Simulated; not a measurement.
# Tl2DyRh3, PBE: a self-consistent calculation at fixed positions

Program: an electronic-structure code (development build), plane waves with its own PAW datasets. The cell is a known structure type with other elements put in, then strained and with its atoms displaced. It was generated, and needn't be a real material.

## Input

Lengths are in Å, energies in eV and positions fractional. Keys for the starting density, mixing and convergence are left out.

```yaml
crystal:
  lattice:
    - [6.026363, 0.033644, 0.05]
    - [-2.984045, 5.161455, 0.005523]
    - [0.032273, 0.022749, 3.863548]
  atoms:
    - { symbol: Tl, position: [0.318449, 0.692747, 0.049739] }
    - { symbol: Tl, position: [0.663181, 0.363148, 0.914032] }
    - { symbol: Dy, position: [0.960217, 0.975758, 0.046154] }
    - { symbol: Rh, position: [0.468148, 0.965786, 0.604674] }
    - { symbol: Rh, position: [0.479783, 0.454158, 0.495937] }
    - { symbol: Rh, position: [0.962836, 0.459807, 0.464307] }
kpoints:
  mp_grid: { grid: [4, 4, 5], shift: [0.5, 0.0, 0.5] }
magnetization:
  spin_polarized: false
scf:
  occupations: { method: fermi_dirac }
  lower_state_search: "off"
hamiltonian:
  pseudopotentials: { kind: paw }
  xc: pbe
basis:
  ecutwfc: 420
```

## Result

- Free energy: -52694.1982 eV per cell, -8782.3664 eV per atom (its zero depends on the PAW datasets)
- Energy extrapolated to zero smearing: -52693.7323 eV per cell
- Valence electrons: 97
- k-points at the start of the run: 40
- Spin: not polarised

Electrons near each atom are the smooth valence density's integral over a sphere (radii in Å: Tl 1.40, Dy 1.40, Rh 1.40). The spheres may overlap, only waves up to 11 Å⁻¹ are summed, and the values aren't ionic charges.

| Atom | Electrons |
|---|---|
| Tl 1 | 11.93 |
| Tl 2 | 12.17 |
| Dy 3 | 17.75 |
| Rh 4 | 16.67 |
| Rh 5 | 16.55 |
| Rh 6 | 16.47 |

Long-wave Fourier components of the smooth valence density, as its integral over the cell times exp(-iG·r), in electrons:

| h k l | d, Å | Re | Im |
|---|---|---|---|
| 1 0 0 | 5.233 | -8.02 | 2.21 |
| 1 -1 0 | 5.183 | -8.55 | -2.68 |
| 0 1 0 | 5.178 | -7.66 | -0.29 |
| 0 0 1 | 3.863 | -5.65 | 2.25 |
| 1 0 1 | 3.139 | 12.8 | -10.7 |
| 0 1 1 | 3.114 | 21.7 | 11.6 |
| 1 -1 1 | 3.110 | 19.6 | -6.22 |
| 1 -1 -1 | 3.085 | 8.92 | 9.51 |
| 0 1 -1 | 3.079 | 15.1 | 3.51 |
| 1 0 -1 | 3.078 | 17.3 | 16.1 |
| 2 -1 0 | 3.013 | 14.4 | 8.37 |
| 1 1 0 | 3.010 | 15.8 | -1.77 |
| 1 -2 0 | 2.981 | 15.3 | 9.04 |
| 2 0 0 | 2.617 | 29.7 | 15.0 |

This state isn't known to be the ground state.
